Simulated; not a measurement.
# Br2F6Rb2Ga2, a composed functional: a self-consistent calculation at fixed positions

Program: an electronic-structure code (development build), plane waves with its own PAW datasets. The cell is a known structure type with other elements put in, at an estimated volume. It was generated, and needn't be a real material.

## Input

Lengths are in Å, energies in eV and positions fractional. Keys for the starting density, mixing and convergence are left out.

```yaml
crystal:
  lattice:
    - [7.612609, 0.0, 0.0]
    - [-1.037317, 4.2617, 0.0]
    - [-2.997899, -2.37684, 7.904985]
  atoms:
    - { symbol: Br, position: [0.7687, 0.4343, 0.0704] }
    - { symbol: Br, position: [0.2313, 0.5657, 0.9296] }
    - { symbol: F, position: [0.435, 0.403, 0.32] }
    - { symbol: F, position: [0.565, 0.597, 0.68] }
    - { symbol: Rb, position: [0.6864, 0.0097, 0.3447] }
    - { symbol: Rb, position: [0.3136, 0.9903, 0.6553] }
    - { symbol: Ga, position: [0.1626, 0.3091, 0.2099] }
    - { symbol: Ga, position: [0.8374, 0.6909, 0.7901] }
    - { symbol: F, position: [0.125, 0.306, 0.415] }
    - { symbol: F, position: [0.875, 0.694, 0.585] }
    - { symbol: F, position: [0.236, 0.764, 0.301] }
    - { symbol: F, position: [0.764, 0.236, 0.699] }
kpoints:
  mp_grid: { grid: [3, 5, 3], shift: [0.0, 0.5, 0.5] }
magnetization:
  spin_polarized: false
scf:
  occupations: { method: gaussian, width: 0.0966 }
  lower_state_search: "off"
hamiltonian:
  pseudopotentials: { kind: paw }
  xc: { exchange: { rpw86: 0.19, rpbe: 0.81 }, correlation: pbe }
basis:
  ecutwfc: 420
```

## Result

- Free energy: -24610.7364 eV per cell, -2050.8947 eV per atom (its zero depends on the PAW datasets)
- Energy extrapolated to zero smearing: -24610.7364 eV per cell
- Valence electrons: 100
- k-points at the start of the run: 23
- Spin: not polarised

Electrons near each atom are the smooth valence density's integral over a sphere (radii in Å: Br 1.40, F 0.96, Rb 1.40, Ga 1.40). The spheres may overlap, only waves up to 11 Å⁻¹ are summed, and the values aren't ionic charges.

| Atom | Electrons |
|---|---|
| Br 1 | 5.96 |
| Br 2 | 5.96 |
| F 3 | 6.69 |
| F 4 | 6.69 |
| Rb 5 | 7.47 |
| Rb 6 | 7.47 |
| Ga 7 | 12.27 |
| Ga 8 | 12.27 |
| F 9 | 6.68 |
| F 10 | 6.68 |
| F 11 | 6.70 |
| F 12 | 6.70 |

Long-wave Fourier components of the smooth valence density, as its integral over the cell times exp(-iG·r), in electrons:

| h k l | d, Å | Re | Im |
|---|---|---|---|
| 0 0 1 | 7.905 | -13.7 | 0.00 |
| 1 0 0 | 6.771 | 6.02 | 0.00 |
| 1 0 -1 | 6.626 | 29.5 | 0.00 |
| 1 0 1 | 4.350 | -22.1 | 0.00 |
| 1 0 -2 | 4.235 | -3.85 | 0.00 |
| 0 1 -1 | 4.146 | 13.1 | 0.00 |
| 1 -1 0 | 4.136 | 7.76 | 0.00 |
| 0 1 0 | 4.081 | -17.5 | 0.00 |
| 0 0 2 | 3.953 | -28.2 | 0.00 |
| 1 -1 1 | 3.736 | 17.7 | 0.00 |
| 2 0 -1 | 3.697 | 17.6 | 0.00 |
| 1 -1 -1 | 3.597 | -24.8 | 0.00 |
| 2 0 0 | 3.386 | -25.5 | 0.00 |
| 0 1 -2 | 3.364 | 3.93 | 0.00 |

This state isn't known to be the ground state.
